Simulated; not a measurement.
# N9Ta2Na2Ca3, r2SCAN: a self-consistent calculation at fixed positions

Program: an electronic-structure code (development build), plane waves with its own PAW datasets. The cell is a known structure type with other elements put in, at an estimated volume. It was generated, and needn't be a real material.

## Input

Lengths are in Å, energies in eV and positions fractional. Keys for the starting density, mixing and convergence are left out.

```yaml
crystal:
  lattice:
    - [2.894497, 5.013416, 0.0]
    - [-2.894497, 5.013416, 0.0]
    - [-2.894497, 1.671135, 7.967756]
  atoms:
    - { symbol: "N", position: [0.1574, 0.0548, 0.312] }
    - { symbol: "N", position: [0.7878, 0.8454, 0.312] }
    - { symbol: "N", position: [0.3668, 0.4758, 0.312] }
    - { symbol: "N", position: [0.2122, 0.9452, 0.688] }
    - { symbol: "N", position: [0.6332, 0.1546, 0.688] }
    - { symbol: "N", position: [0.8426, 0.5242, 0.688] }
    - { symbol: "N", position: [0.2617, 0.7383, 0.0] }
    - { symbol: "N", position: [0.0, 0.2617, 0.0] }
    - { symbol: "N", position: [0.7383, 0.0, 0.0] }
    - { symbol: Ta, position: [0.06481, 0.87038, 0.19443] }
    - { symbol: Ta, position: [0.93519, 0.12962, 0.80557] }
    - { symbol: Na, position: [0.202, 0.596, 0.606] }
    - { symbol: Na, position: [0.798, 0.404, 0.394] }
    - { symbol: Ca, position: [0.36845, 0.2631, 0.10535] }
    - { symbol: Ca, position: [0.63155, 0.7369, 0.89465] }
    - { symbol: Ca, position: [0.5, 0.0, 0.5] }
kpoints:
  mp_grid: { grid: [4, 4, 3], shift: [0.0, 0.0, 0.0] }
magnetization:
  spin_polarized: false
scf:
  occupations: { method: cold, width: 0.2174 }
  lower_state_search: "off"
hamiltonian:
  pseudopotentials: { kind: paw }
  xc: r2scan
basis:
  ecutwfc: 500
```

## Result

- Free energy: -31795.6166 eV per cell, -1987.2260 eV per atom (its zero depends on the PAW datasets)
- Energy extrapolated to zero smearing: -31795.6194 eV per cell
- Valence electrons: 119
- k-points at the start of the run: 17
- Spin: not polarised

Electrons near each atom are the smooth valence density's integral over a sphere (radii in Å: N 1.02, Ta 1.40, Na 1.40, Ca 1.40). The spheres may overlap, only waves up to 11 Å⁻¹ are summed, and the values aren't ionic charges.

| Atom | Electrons |
|---|---|
| N 1 | 4.76 |
| N 2 | 4.76 |
| N 3 | 4.76 |
| N 4 | 4.76 |
| N 5 | 4.76 |
| N 6 | 4.76 |
| N 7 | 4.75 |
| N 8 | 4.75 |
| N 9 | 4.75 |
| Ta 10 | 12.06 |
| Ta 11 | 12.06 |
| Na 12 | 8.38 |
| Na 13 | 8.38 |
| Ca 14 | 8.70 |
| Ca 15 | 8.70 |
| Ca 16 | 8.70 |

Long-wave Fourier components of the smooth valence density, as its integral over the cell times exp(-iG·r), in electrons:

| h k l | d, Å | Re | Im |
|---|---|---|---|
| 0 0 1 | 7.968 | 3.15 | 0.00 |
| 0 1 1 | 4.907 | 8.96 | 0.00 |
| 1 0 0 | 4.907 | 8.96 | 0.00 |
| 1 1 0 | 4.907 | 8.96 | 0.00 |
| 0 1 0 | 4.623 | 14.6 | 0.00 |
| 1 0 -1 | 4.623 | 14.6 | 0.00 |
| 1 1 1 | 4.623 | 14.6 | 0.00 |
| 0 0 2 | 3.984 | -4.55 | 0.00 |
| 1 0 1 | 3.841 | -3.84 | 0.00 |
| 0 1 2 | 3.841 | -3.84 | 0.00 |
| 1 1 -1 | 3.841 | -3.84 | 0.00 |
| 0 1 -1 | 3.460 | 7.31 | 0.00 |
| 1 1 2 | 3.460 | 7.31 | 0.00 |
| 1 0 -2 | 3.460 | 7.31 | 0.00 |

This state isn't known to be the ground state.
